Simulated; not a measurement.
# Sr2V2O4, r2SCAN: a self-consistent calculation at fixed positions

Program: an electronic-structure code (development build), plane waves with its own PAW datasets. The cell is a known structure type with other elements put in, at an estimated volume. It was generated, and needn't be a real material.

## Input

Lengths are in Å, energies in eV and positions fractional. Keys for the starting density, mixing and convergence are left out.

```yaml
crystal:
  lattice:
    - [4.08339, 0.0, 0.0]
    - [0.0, 4.08339, 0.0]
    - [0.0, 0.0, 7.110376]
  atoms:
    - { symbol: Sr, position: [0.5, 0.5, 0.25] }
    - { symbol: Sr, position: [0.5, 0.5, 0.75] }
    - { symbol: V, position: [0.0, 0.0, 0.0], spin: 2.0 }
    - { symbol: V, position: [0.0, 0.0, 0.5], spin: -2.0 }
    - { symbol: O, position: [0.5, 0.0, 0.0] }
    - { symbol: O, position: [0.5, 0.0, 0.5] }
    - { symbol: O, position: [0.0, 0.5, 0.0] }
    - { symbol: O, position: [0.0, 0.5, 0.5] }
kpoints:
  mp_grid: { grid: [5, 5, 3], shift: [0.5, 0.5, 0.0] }
magnetization:
  spin_polarized: true
scf:
  occupations: { method: fermi_dirac, width: 0.0177 }
hamiltonian:
  pseudopotentials: { kind: paw }
  xc: r2scan
basis:
  ecutwfc: 500
```

## Result

- Free energy: -15228.8949 eV per cell, -1903.6119 eV per atom (its zero depends on the PAW datasets)
- Energy extrapolated to zero smearing: -15228.8913 eV per cell
- Valence electrons: 70
- k-points at the start of the run: 12
- Spin: collinear
- Total spin moment of the cell: about 0.0 μB

Electrons near each atom are the smooth valence density's integral over a sphere (radii in Å: Sr 1.40, V 1.40, O 0.95). The spheres may overlap, only waves up to 11 Å⁻¹ are summed, and the values aren't ionic charges. The spin moments are the program's own, from other spheres that don't overlap.

| Atom | Electrons | Spin moment, μB |
|---|---|---|
| Sr 1 | 8.07 | 0.00 |
| Sr 2 | 8.07 | 0.00 |
| V 3 | 12.33 | 1.76 |
| V 4 | 12.33 | -1.76 |
| O 5 | 5.70 | -0.07 |
| O 6 | 5.70 | 0.07 |
| O 7 | 5.70 | -0.07 |
| O 8 | 5.70 | 0.07 |

Long-wave Fourier components of the smooth valence density, as its integral over the cell times exp(-iG·r), in electrons:

| h k l | d, Å | Re | Im |
|---|---|---|---|
| 0 1 0 | 4.083 | 7.31 | 0.00 |
| 1 0 0 | 4.083 | 7.31 | 0.00 |
| 0 0 2 | 3.555 | 27.1 | 0.00 |
| 1 1 0 | 2.887 | 7.36 | 0.00 |
| 1 -1 0 | 2.887 | 7.36 | 0.00 |
| 0 1 2 | 2.681 | 23.2 | 0.00 |
| 0 1 -2 | 2.681 | 23.2 | 0.00 |
| 1 0 2 | 2.681 | 23.2 | 0.00 |
| 1 0 -2 | 2.681 | 23.2 | 0.00 |
| 1 1 2 | 2.241 | -7.02 | 0.00 |
| 1 1 -2 | 2.241 | -7.02 | 0.00 |
| 1 -1 2 | 2.241 | -7.02 | 0.00 |
| 1 -1 -2 | 2.241 | -7.02 | 0.00 |
| 0 2 0 | 2.042 | 29.2 | 0.00 |

This state isn't known to be the ground state.
